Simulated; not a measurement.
# N4S4C4Eu2, PBE: a self-consistent calculation at fixed positions

Program: an electronic-structure code (development build), plane waves with its own PAW datasets. The cell is strained, with displaced atoms. It was generated, and needn't be a real material.

## Input

Lengths are in Å, energies in eV and positions fractional. Keys for the starting density, mixing and convergence are left out.

```yaml
crystal:
  lattice:
    - [5.045181, 3.369541, 0.089427]
    - [4.965342, -3.251221, -0.06682]
    - [0.211083, -0.190082, -8.151789]
  atoms:
    - { symbol: "N", position: [0.719975, 0.167324, 0.443713] }
    - { symbol: "N", position: [0.850185, 0.268929, 0.06097] }
    - { symbol: "N", position: [0.275183, 0.849462, 0.549758] }
    - { symbol: "N", position: [0.166156, 0.722434, 0.948857] }
    - { symbol: S, position: [0.23826, 0.347065, 0.329299] }
    - { symbol: S, position: [0.650502, 0.756644, 0.174596] }
    - { symbol: S, position: [0.757961, 0.653555, 0.676436] }
    - { symbol: S, position: [0.351996, 0.240831, 0.821748] }
    - { symbol: C, position: [0.52787, 0.24701, 0.396228] }
    - { symbol: C, position: [0.763877, 0.472989, 0.101577] }
    - { symbol: C, position: [0.473853, 0.758124, 0.600967] }
    - { symbol: C, position: [0.247996, 0.521983, 0.898422] }
    - { symbol: Eu, position: [0.091423, 0.909526, 0.244237] }
    - { symbol: Eu, position: [0.901952, 0.092452, 0.749187] }
kpoints:
  mp_grid: { grid: [3, 4, 3], shift: [0.0, 0.0, 0.5] }
magnetization:
  spin_polarized: false
scf:
  occupations: { method: fermi_dirac }
  lower_state_search: "off"
hamiltonian:
  pseudopotentials: { kind: paw }
  xc: pbe
basis:
  ecutwfc: 420
```

## Result

- Free energy: -23672.2034 eV per cell, -1690.8717 eV per atom (its zero depends on the PAW datasets)
- Energy extrapolated to zero smearing: -23671.2905 eV per cell
- Valence electrons: 94
- k-points at the start of the run: 19
- Spin: not polarised

Electrons near each atom are the smooth valence density's integral over a sphere (radii in Å: N 1.02, S 1.32, C 1.06, Eu 1.40). The spheres may overlap, only waves up to 11 Å⁻¹ are summed, and the values aren't ionic charges.

| Atom | Electrons |
|---|---|
| N 1 | 5.44 |
| N 2 | 5.34 |
| N 3 | 5.32 |
| N 4 | 5.30 |
| S 5 | 5.56 |
| S 6 | 5.55 |
| S 7 | 5.57 |
| S 8 | 5.56 |
| C 9 | 4.92 |
| C 10 | 4.73 |
| C 11 | 4.75 |
| C 12 | 4.70 |
| Eu 13 | 14.69 |
| Eu 14 | 14.68 |

Long-wave Fourier components of the smooth valence density, as its integral over the cell times exp(-iG·r), in electrons:

| h k l | d, Å | Re | Im |
|---|---|---|---|
| 0 0 1 | 8.145 | 0.27 | -0.37 |
| 1 0 0 | 5.582 | 15.1 | 0.25 |
| 0 1 0 | 5.455 | 15.5 | -0.53 |
| 1 1 0 | 5.003 | 26.0 | -0.12 |
| 1 0 -1 | 4.662 | 15.0 | 0.43 |
| 0 1 1 | 4.646 | -1.80 | 0.63 |
| 1 0 1 | 4.550 | 2.25 | -1.07 |
| 0 1 -1 | 4.427 | -13.3 | 0.62 |
| 1 1 1 | 4.310 | -0.30 | -0.27 |
| 1 1 -1 | 4.217 | 1.31 | 0.50 |
| 0 0 2 | 4.073 | -16.9 | -1.05 |
| 0 1 2 | 3.348 | -2.40 | -0.61 |
| 1 0 -2 | 3.332 | -26.5 | 0.27 |
| 1 -1 0 | 3.307 | 2.56 | 0.34 |

This state isn't known to be the ground state.
